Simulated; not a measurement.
# Al4Na10, PBEsol: a self-consistent calculation at fixed positions

Program: an electronic-structure code (development build), plane waves with its own PAW datasets. The cell is a known structure type with other elements put in, at an estimated volume. It was generated, and needn't be a real material.

## Input

Lengths are in Å, energies in eV and positions fractional. Keys for the starting density, mixing and convergence are left out.

```yaml
crystal:
  lattice:
    - [9.525832, 0.0, 0.0]
    - [0.0, 9.525832, 0.0]
    - [0.0, 0.0, 2.860511]
  atoms:
    - { symbol: Al, position: [0.3197, 0.8197, 0.5] }
    - { symbol: Al, position: [0.1803, 0.3197, 0.5] }
    - { symbol: Al, position: [0.6803, 0.1803, 0.5] }
    - { symbol: Al, position: [0.8197, 0.6803, 0.5] }
    - { symbol: Na, position: [0.29368, 0.5603, 0.0] }
    - { symbol: Na, position: [0.4397, 0.29368, 0.0] }
    - { symbol: Na, position: [0.70632, 0.4397, 0.0] }
    - { symbol: Na, position: [0.5603, 0.70632, 0.0] }
    - { symbol: Na, position: [0.79368, 0.9397, 0.0] }
    - { symbol: Na, position: [0.9397, 0.20632, 0.0] }
    - { symbol: Na, position: [0.20632, 0.0603, 0.0] }
    - { symbol: Na, position: [0.0603, 0.79368, 0.0] }
    - { symbol: Na, position: [0.5, 0.0, 0.0] }
    - { symbol: Na, position: [0.0, 0.5, 0.0] }
kpoints:
  mp_grid: { grid: [2, 2, 6], shift: [0.0, 0.0, 0.5] }
magnetization:
  spin_polarized: false
scf:
  occupations: { method: gaussian, width: 0.0234 }
  lower_state_search: "off"
hamiltonian:
  pseudopotentials: { kind: paw }
  xc: pbesol
basis:
  ecutwfc: 420
```

## Result

- Free energy: -16850.0266 eV per cell, -1203.5733 eV per atom (its zero depends on the PAW datasets)
- Energy extrapolated to zero smearing: -16850.0255 eV per cell
- Valence electrons: 102
- k-points at the start of the run: 9
- Spin: not polarised

Electrons near each atom are the smooth valence density's integral over a sphere (radii in Å: Al 1.40, Na 1.40). The spheres may overlap, only waves up to 11 Å⁻¹ are summed, and the values aren't ionic charges.

| Atom | Electrons |
|---|---|
| Al 1 | 2.10 |
| Al 2 | 2.10 |
| Al 3 | 2.10 |
| Al 4 | 2.10 |
| Na 5 | 8.52 |
| Na 6 | 8.52 |
| Na 7 | 8.52 |
| Na 8 | 8.52 |
| Na 9 | 8.52 |
| Na 10 | 8.52 |
| Na 11 | 8.52 |
| Na 12 | 8.52 |
| Na 13 | 8.56 |
| Na 14 | 8.56 |

Long-wave Fourier components of the smooth valence density, as its integral over the cell times exp(-iG·r), in electrons:

| h k l | d, Å | Re | Im |
|---|---|---|---|
| 1 1 0 | 6.736 | -1.56 | 0.00 |
| 1 -1 0 | 6.736 | -1.56 | 0.00 |
| 0 2 0 | 4.763 | 7.16 | 0.00 |
| 2 0 0 | 4.763 | 7.16 | 0.00 |
| 1 2 0 | 4.260 | -10.1 | 0.00 |
| 1 -2 0 | 4.260 | 10.1 | 0.00 |
| 2 1 0 | 4.260 | 10.1 | 0.00 |
| 2 -1 0 | 4.260 | -10.1 | 0.00 |
| 2 2 0 | 3.368 | -19.4 | 0.00 |
| 2 -2 0 | 3.368 | -19.4 | 0.00 |
| 1 3 0 | 3.012 | -27.6 | 0.00 |
| 1 -3 0 | 3.012 | -27.6 | 0.00 |
| 3 1 0 | 3.012 | -27.6 | 0.00 |
| 3 -1 0 | 3.012 | -27.6 | 0.00 |

This state isn't known to be the ground state.
